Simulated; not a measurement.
# Br2N2Hf2Tl3Sb3, PBE: a self-consistent calculation at fixed positions

Program: an electronic-structure code (development build), plane waves with its own PAW datasets. The cell is a stack of two films. It was generated, and needn't be a real material.

## Input

Lengths are in Å, energies in eV and positions fractional. Keys for the starting density, mixing and convergence are left out.

```yaml
crystal:
  lattice:
    - [3.81178, -0.013679, 0.049913]
    - [0.014703, -4.061218, -0.020007]
    - [0.284929, 0.106258, 21.752851]
  atoms:
    - { symbol: Br, position: [0.732392, 0.626544, 0.34034] }
    - { symbol: Br, position: [0.239117, 0.101695, 0.060855] }
    - { symbol: "N", position: [0.756465, 0.623026, 0.17815] }
    - { symbol: "N", position: [0.213564, 0.199919, 0.227223] }
    - { symbol: Hf, position: [0.265916, 0.677382, 0.248382] }
    - { symbol: Hf, position: [0.765139, 0.129999, 0.160929] }
    - { symbol: Tl, position: [0.31429, 0.82632, 0.562512] }
    - { symbol: Tl, position: [0.297015, 0.822451, 0.760895] }
    - { symbol: Tl, position: [0.282512, 0.849818, 0.933162] }
    - { symbol: Sb, position: [0.805304, 0.350088, 0.473649] }
    - { symbol: Sb, position: [0.791847, 0.336192, 0.659473] }
    - { symbol: Sb, position: [0.775982, 0.385035, 0.842855] }
kpoints:
  mp_grid: { grid: [5, 5, 1], shift: [0.0, 0.5, 0.5] }
magnetization:
  spin_polarized: false
scf:
  occupations: { method: fermi_dirac }
  lower_state_search: "off"
hamiltonian:
  pseudopotentials: { kind: paw }
  xc: pbe
basis:
  ecutwfc: 420
```

## Result

- Free energy: -91569.2195 eV per cell, -7630.7683 eV per atom (its zero depends on the PAW datasets)
- Energy extrapolated to zero smearing: -91569.1484 eV per cell
- Valence electrons: 160
- k-points at the start of the run: 13
- Spin: not polarised

Electrons near each atom are the smooth valence density's integral over a sphere (radii in Å: Br 1.40, N 1.02, Hf 1.40, Tl 1.40, Sb 1.40). The spheres may overlap, only waves up to 11 Å⁻¹ are summed, and the values aren't ionic charges.

| Atom | Electrons |
|---|---|
| Br 1 | 6.11 |
| Br 2 | 6.09 |
| N 3 | 4.94 |
| N 4 | 4.95 |
| Hf 5 | 24.05 |
| Hf 6 | 24.07 |
| Tl 7 | 11.20 |
| Tl 8 | 11.22 |
| Tl 9 | 11.21 |
| Sb 10 | 12.85 |
| Sb 11 | 12.83 |
| Sb 12 | 12.96 |

Long-wave Fourier components of the smooth valence density, as its integral over the cell times exp(-iG·r), in electrons:

| h k l | d, Å | Re | Im |
|---|---|---|---|
| 0 0 1 | 21.746 | 5.78 | -20.0 |
| 0 0 2 | 10.873 | -35.0 | -19.8 |
| 0 0 3 | 7.249 | -37.6 | 28.4 |
| 0 0 4 | 5.437 | 10.1 | 21.2 |
| 0 0 5 | 4.349 | 4.86 | -6.34 |
| 0 1 0 | 4.061 | -3.20 | 0.77 |
| 0 1 -1 | 3.999 | 12.4 | 1.63 |
| 0 1 1 | 3.985 | 21.1 | -4.37 |
| 0 1 -2 | 3.817 | 24.3 | 6.14 |
| 1 0 0 | 3.811 | 1.24 | 5.96 |
| 0 1 2 | 3.792 | -6.57 | -29.1 |
| 1 0 1 | 3.770 | -3.30 | -6.49 |
| 1 0 -1 | 3.737 | 1.38 | -2.95 |
| 1 0 2 | 3.626 | 12.0 | 4.08 |

This state isn't known to be the ground state.
